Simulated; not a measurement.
# Zr2Au4, PBE: a self-consistent calculation at fixed positions

Program: an electronic-structure code (development build), plane waves with its own PAW datasets. The cell is a known structure type with other elements put in, at an estimated volume. It was generated, and needn't be a real material.

## Input

Lengths are in Å, energies in eV and positions fractional. Keys for the starting density, mixing and convergence are left out.

```yaml
crystal:
  lattice:
    - [0.0, 3.867217, 3.867217]
    - [3.867217, 0.0, 3.867217]
    - [3.867217, 3.867217, 0.0]
  atoms:
    - { symbol: Zr, position: [0.0, 0.0, 0.0] }
    - { symbol: Zr, position: [0.25, 0.25, 0.25] }
    - { symbol: Au, position: [0.625, 0.625, 0.625] }
    - { symbol: Au, position: [0.125, 0.625, 0.625] }
    - { symbol: Au, position: [0.625, 0.625, 0.125] }
    - { symbol: Au, position: [0.625, 0.125, 0.625] }
kpoints:
  mp_grid: { grid: [4, 4, 4], shift: [0.0, 0.0, 0.0] }
magnetization:
  spin_polarized: false
scf:
  occupations: { method: fermi_dirac }
  lower_state_search: "off"
hamiltonian:
  pseudopotentials: { kind: paw }
  xc: pbe
basis:
  ecutwfc: 420
```

## Result

- Free energy: -60966.0315 eV per cell, -10161.0052 eV per atom (its zero depends on the PAW datasets)
- Energy extrapolated to zero smearing: -60965.8616 eV per cell
- Valence electrons: 100
- k-points at the start of the run: 8
- Spin: not polarised

Electrons near each atom are the smooth valence density's integral over a sphere (radii in Å: Zr 1.40, Au 1.40). The spheres may overlap, only waves up to 11 Å⁻¹ are summed, and the values aren't ionic charges.

| Atom | Electrons |
|---|---|
| Zr 1 | 9.83 |
| Zr 2 | 9.83 |
| Au 3 | 18.01 |
| Au 4 | 18.01 |
| Au 5 | 18.01 |
| Au 6 | 18.01 |

Long-wave Fourier components of the smooth valence density, as its integral over the cell times exp(-iG·r), in electrons:

| h k l | d, Å | Re | Im |
|---|---|---|---|
| 0 0 1 | 4.465 | -13.0 | 13.0 |
| 0 1 0 | 4.465 | -13.0 | 13.0 |
| 1 0 0 | 4.465 | -13.0 | 13.0 |
| 1 1 1 | 4.465 | -13.0 | -13.0 |
| 0 1 -1 | 2.735 | 10.3 | 0.00 |
| 1 0 -1 | 2.735 | 10.3 | 0.00 |
| 1 1 2 | 2.735 | 10.3 | 0.00 |
| 1 2 1 | 2.735 | 10.3 | 0.00 |
| 1 -1 0 | 2.735 | 10.3 | 0.00 |
| 2 1 1 | 2.735 | 10.3 | 0.00 |
| 0 1 2 | 2.332 | 16.7 | 16.7 |
| 0 2 1 | 2.332 | 16.7 | 16.7 |
| 1 0 2 | 2.332 | 16.7 | 16.7 |
| 1 1 -1 | 2.332 | 16.7 | -16.7 |

This state isn't known to be the ground state.
